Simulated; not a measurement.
# O6CoReSr2, PBE +U: a self-consistent calculation at fixed positions

Program: an electronic-structure code (development build), plane waves with its own PAW datasets. The cell is strained, with displaced atoms. It was generated, and needn't be a real material.

## Input

Lengths are in Å, energies in eV and positions fractional. Keys for the starting density, mixing and convergence are left out.

```yaml
crystal:
  lattice:
    - [0.092464, 5.505244, 0.0809]
    - [5.513906, 0.092464, -0.009931]
    - [2.810282, 2.741037, -3.926595]
  atoms:
    - { symbol: O, position: [0.223347, 0.282182, 0.003745] }
    - { symbol: O, position: [0.285626, 0.773635, 0.99655] }
    - { symbol: O, position: [0.765494, 0.706097, 0.000927] }
    - { symbol: O, position: [0.706348, 0.223821, 0.00485] }
    - { symbol: Co, position: [0.999031, 0.998391, 0.993393] }
    - { symbol: Re, position: [0.503143, 0.500738, 0.991716] }
    - { symbol: Sr, position: [0.745964, 0.24953, 0.501307] }
    - { symbol: Sr, position: [0.251144, 0.7492, 0.499069] }
    - { symbol: O, position: [0.262629, 0.264628, 0.479039] }
    - { symbol: O, position: [0.744659, 0.743401, 0.512198] }
kpoints:
  mp_grid: { grid: [4, 4, 5], shift: [0.0, 0.0, 0.0] }
magnetization:
  spin_polarized: true
scf:
  occupations: { method: fermi_dirac }
hamiltonian:
  pseudopotentials: { kind: paw }
  xc: pbe
  hubbard:
    projectors: all-electron-ortho-atomic
    sites: [{ species: Co, l: d, u_eff: 1.78 }]
basis:
  ecutwfc: 420
```

## Result

- Free energy: -26492.1836 eV per cell, -2649.2184 eV per atom (its zero depends on the PAW datasets)
- Energy extrapolated to zero smearing: -26492.1313 eV per cell
- Valence electrons: 88
- k-points at the start of the run: 42
- Spin: collinear
- Total spin moment of the cell: about 2.1 μB

Electrons near each atom are the smooth valence density's integral over a sphere (radii in Å: O 0.95, Co 1.39, Re 1.40, Sr 1.40). The spheres may overlap, only waves up to 11 Å⁻¹ are summed, and the values aren't ionic charges. The spin moments are the program's own, from other spheres that don't overlap.

| Atom | Electrons | Spin moment, μB |
|---|---|---|
| O 1 | 5.74 | 0.02 |
| O 2 | 5.78 | 0.03 |
| O 3 | 5.77 | 0.02 |
| O 4 | 5.80 | 0.03 |
| Co 5 | 16.88 | 2.35 |
| Re 6 | 14.91 | -0.25 |
| Sr 7 | 8.06 | -0.01 |
| Sr 8 | 8.05 | -0.01 |
| O 9 | 5.75 | 0.03 |
| O 10 | 5.76 | 0.02 |

Eigenvalues of the Hubbard occupation matrices (spin up; spin down):

- Co 5 3d: 0.97 0.98 0.98 0.99 0.99; 0.14 0.15 0.33 0.91 0.94

Long-wave Fourier components of the smooth valence density, as its integral over the cell times exp(-iG·r), in electrons:

| h k l | d, Å | Re | Im |
|---|---|---|---|
| 1 0 0 | 4.582 | 1.51 | 0.26 |
| 0 1 1 | 4.533 | 2.03 | 0.20 |
| 0 1 0 | 4.515 | 1.98 | 0.12 |
| 1 0 1 | 4.457 | 2.18 | 0.31 |
| 0 0 1 | 3.961 | 22.2 | 0.64 |
| 1 1 1 | 3.961 | 21.4 | 0.41 |
| 1 -1 0 | 3.830 | 21.3 | -0.43 |
| 1 1 0 | 2.826 | 19.0 | 0.18 |
| 1 -1 -1 | 2.786 | 18.7 | -0.86 |
| 1 1 2 | 2.776 | 18.6 | 1.65 |
| 0 2 1 | 2.756 | 20.4 | 0.38 |
| 2 0 1 | 2.751 | 20.3 | -0.08 |
| 1 -1 1 | 2.721 | 18.3 | 0.26 |
| 1 0 -1 | 2.408 | 5.31 | 0.00 |

This state isn't known to be the ground state.
